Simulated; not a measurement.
# TlCs, a composed functional: a self-consistent calculation at fixed positions

Program: an electronic-structure code (development build), plane waves with its own PAW datasets. The cell is a known structure type with other elements put in, at an estimated volume. It was generated, and needn't be a real material.

## Input

Lengths are in Å, energies in eV and positions fractional. Keys for the starting density, mixing and convergence are left out.

```yaml
crystal:
  lattice:
    - [4.246335, 0.0, 0.0]
    - [0.0, 4.246335, 0.0]
    - [0.0, 0.0, 4.246335]
  atoms:
    - { symbol: Tl, position: [0.0, 0.0, 0.0] }
    - { symbol: Cs, position: [0.5, 0.5, 0.5] }
kpoints:
  mp_grid: { grid: [4, 4, 4], shift: [0.0, 0.0, 0.0] }
magnetization:
  spin_polarized: false
scf:
  occupations: { method: fermi_dirac }
  lower_state_search: "off"
hamiltonian:
  pseudopotentials: { kind: paw }
  xc: { exchange: r2scan, correlation: pbe }
basis:
  ecutwfc: 500
```

## Result

- Free energy: -17141.7064 eV per cell, -8570.8532 eV per atom (its zero depends on the PAW datasets)
- Energy extrapolated to zero smearing: -17141.6757 eV per cell
- Valence electrons: 22
- k-points at the start of the run: 10
- Spin: not polarised

Electrons near each atom are the smooth valence density's integral over a sphere (radii in Å: Tl 1.40, Cs 1.40). The spheres may overlap, only waves up to 11 Å⁻¹ are summed, and the values aren't ionic charges.

| Atom | Electrons |
|---|---|
| Tl 1 | 11.26 |
| Cs 2 | 6.72 |

Long-wave Fourier components of the smooth valence density, as its integral over the cell times exp(-iG·r), in electrons:

| h k l | d, Å | Re | Im |
|---|---|---|---|
| 0 0 1 | 4.246 | 4.32 | 0.00 |
| 0 1 0 | 4.246 | 4.32 | 0.00 |
| 1 0 0 | 4.246 | 4.32 | 0.00 |
| 0 1 1 | 3.003 | 9.85 | 0.00 |
| 0 1 -1 | 3.003 | 9.85 | 0.00 |
| 1 0 1 | 3.003 | 9.85 | 0.00 |
| 1 0 -1 | 3.003 | 9.85 | 0.00 |
| 1 1 0 | 3.003 | 9.85 | 0.00 |
| 1 -1 0 | 3.003 | 9.85 | 0.00 |
| 1 1 1 | 2.452 | 3.56 | 0.00 |
| 1 1 -1 | 2.452 | 3.56 | 0.00 |
| 1 -1 1 | 2.452 | 3.56 | 0.00 |
| 1 -1 -1 | 2.452 | 3.56 | 0.00 |
| 0 0 2 | 2.123 | 5.18 | 0.00 |

This state isn't known to be the ground state.
